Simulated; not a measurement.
# BeTe, r2SCAN: a self-consistent calculation at fixed positions

Program: an electronic-structure code (development build), plane waves with its own PAW datasets. The cell is a known structure type with other elements put in, then strained and with its atoms displaced. It was generated, and needn't be a real material.

## Input

Lengths are in Å, energies in eV and positions fractional. Keys for the starting density, mixing and convergence are left out.

```yaml
crystal:
  lattice:
    - [0.050908, 2.700665, 2.684447]
    - [2.849975, -0.018224, 2.753578]
    - [2.783354, 2.703176, 0.048397]
  atoms:
    - { symbol: Be, position: [0.991131, 0.001823, 0.000275] }
    - { symbol: Te, position: [0.259435, 0.252657, 0.241969] }
kpoints:
  mp_grid: { grid: [6, 6, 6], shift: [0.5, 0.5, 0.5] }
magnetization:
  spin_polarized: false
scf:
  occupations: { method: cold, width: 0.0318 }
  lower_state_search: "off"
hamiltonian:
  pseudopotentials: { kind: paw }
  xc: r2scan
basis:
  ecutwfc: 500
```

## Result

- Free energy: -7088.9389 eV per cell, -3544.4694 eV per atom (its zero depends on the PAW datasets)
- Energy extrapolated to zero smearing: -7088.9389 eV per cell
- Valence electrons: 18
- k-points at the start of the run: 108
- Spin: not polarised

Electrons near each atom are the smooth valence density's integral over a sphere (radii in Å: Be 1.31, Te 1.40). The spheres may overlap, only waves up to 11 Å⁻¹ are summed, and the values aren't ionic charges.

| Atom | Electrons |
|---|---|
| Be 1 | 2.15 |
| Te 2 | 14.40 |

Long-wave Fourier components of the smooth valence density, as its integral over the cell times exp(-iG·r), in electrons:

| h k l | d, Å | Re | Im |
|---|---|---|---|
| 0 1 0 | 3.212 | 0.52 | -10.0 |
| 1 1 1 | 3.184 | 0.92 | 9.95 |
| 0 0 1 | 3.111 | 1.12 | -9.71 |
| 1 0 0 | 3.106 | 0.06 | -9.66 |
| 0 1 1 | 2.789 | -8.37 | -0.31 |
| 1 0 1 | 2.711 | -8.17 | 0.12 |
| 1 1 0 | 2.693 | -8.09 | 0.66 |
| 1 2 1 | 1.980 | 5.92 | -0.25 |
| 1 -1 0 | 1.949 | 5.75 | -0.22 |
| 1 1 2 | 1.939 | 5.73 | 0.15 |
| 0 1 -1 | 1.918 | 5.62 | -0.39 |
| 2 1 1 | 1.903 | 5.53 | -0.45 |
| 1 0 -1 | 1.897 | 5.47 | -0.60 |
| 0 2 1 | 1.696 | -0.19 | 4.62 |

This state isn't known to be the ground state.
